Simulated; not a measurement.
# Te4In4Br4, r2SCAN: a self-consistent calculation at fixed positions

Program: an electronic-structure code (development build), plane waves with its own PAW datasets. The cell is disordered. It was generated, and needn't be a real material.

## Input

Lengths are in Å, energies in eV and positions fractional. Keys for the starting density, mixing and convergence are left out.

```yaml
crystal:
  lattice:
    - [6.437959, 0.595986, 0.055315]
    - [0.554471, 8.694287, 0.854701]
    - [-1.348183, 1.353846, 7.586996]
  atoms:
    - { symbol: Te, position: [0.02433, 0.993603, 0.957435] }
    - { symbol: Te, position: [0.218847, 0.572498, 0.662893] }
    - { symbol: Te, position: [0.655662, 0.60458, 0.935207] }
    - { symbol: Te, position: [0.673355, 0.210471, 0.127364] }
    - { symbol: In, position: [0.33635, 0.619074, 0.24164] }
    - { symbol: In, position: [0.965934, 0.966575, 0.528332] }
    - { symbol: In, position: [0.13433, 0.333562, 0.052831] }
    - { symbol: In, position: [0.449297, 0.934567, 0.39797] }
    - { symbol: Br, position: [0.506687, 0.98664, 0.886308] }
    - { symbol: Br, position: [0.838707, 0.749861, 0.255365] }
    - { symbol: Br, position: [0.385991, 0.263474, 0.526468] }
    - { symbol: Br, position: [0.783021, 0.386481, 0.673803] }
kpoints:
  mp_grid: { grid: [3, 2, 3], shift: [0.0, 0.5, 0.0] }
magnetization:
  spin_polarized: false
scf:
  occupations: { method: methfessel_paxton, width: 0.012 }
  lower_state_search: "off"
hamiltonian:
  pseudopotentials: { kind: paw }
  xc: r2scan
basis:
  ecutwfc: 500
```

## Result

- Free energy: -61597.5568 eV per cell, -5133.1297 eV per atom (its zero depends on the PAW datasets)
- Energy extrapolated to zero smearing: -61597.5566 eV per cell
- Valence electrons: 144
- k-points at the start of the run: 9
- Spin: not polarised

Electrons near each atom are the smooth valence density's integral over a sphere (radii in Å: Te 1.40, In 1.40, Br 1.40). The spheres may overlap, only waves up to 11 Å⁻¹ are summed, and the values aren't ionic charges.

| Atom | Electrons |
|---|---|
| Te 1 | 13.85 |
| Te 2 | 13.85 |
| Te 3 | 13.79 |
| Te 4 | 13.91 |
| In 5 | 11.19 |
| In 6 | 11.19 |
| In 7 | 11.20 |
| In 8 | 11.21 |
| Br 9 | 5.96 |
| Br 10 | 6.03 |
| Br 11 | 5.99 |
| Br 12 | 5.98 |

Long-wave Fourier components of the smooth valence density, as the integral over the cell of the density times exp(-iG·r), in electrons:

| h k l | d, Å | Re | Im |
|---|---|---|---|
| 0 1 0 | 8.289 | 2.17 | 3.13 |
| 0 0 1 | 7.417 | 16.0 | -4.36 |
| 0 1 1 | 6.529 | -7.42 | -19.5 |
| 1 0 0 | 6.263 | -1.64 | -3.91 |
| 1 1 0 | 5.567 | 16.7 | 7.34 |
| 1 0 -1 | 5.327 | 1.76 | 4.36 |
| 0 1 -1 | 4.879 | -3.11 | -2.96 |
| 1 -1 0 | 4.573 | 4.25 | 12.4 |
| 1 -1 -1 | 4.550 | 8.31 | -7.66 |
| 1 1 1 | 4.490 | 6.61 | -14.2 |
| 1 1 -1 | 4.416 | -1.55 | -16.5 |
| 1 0 1 | 4.381 | 5.33 | 26.4 |
| 0 2 1 | 4.158 | -6.94 | 10.7 |
| 0 2 0 | 4.144 | 18.5 | -9.86 |

This state isn't known to be the ground state.
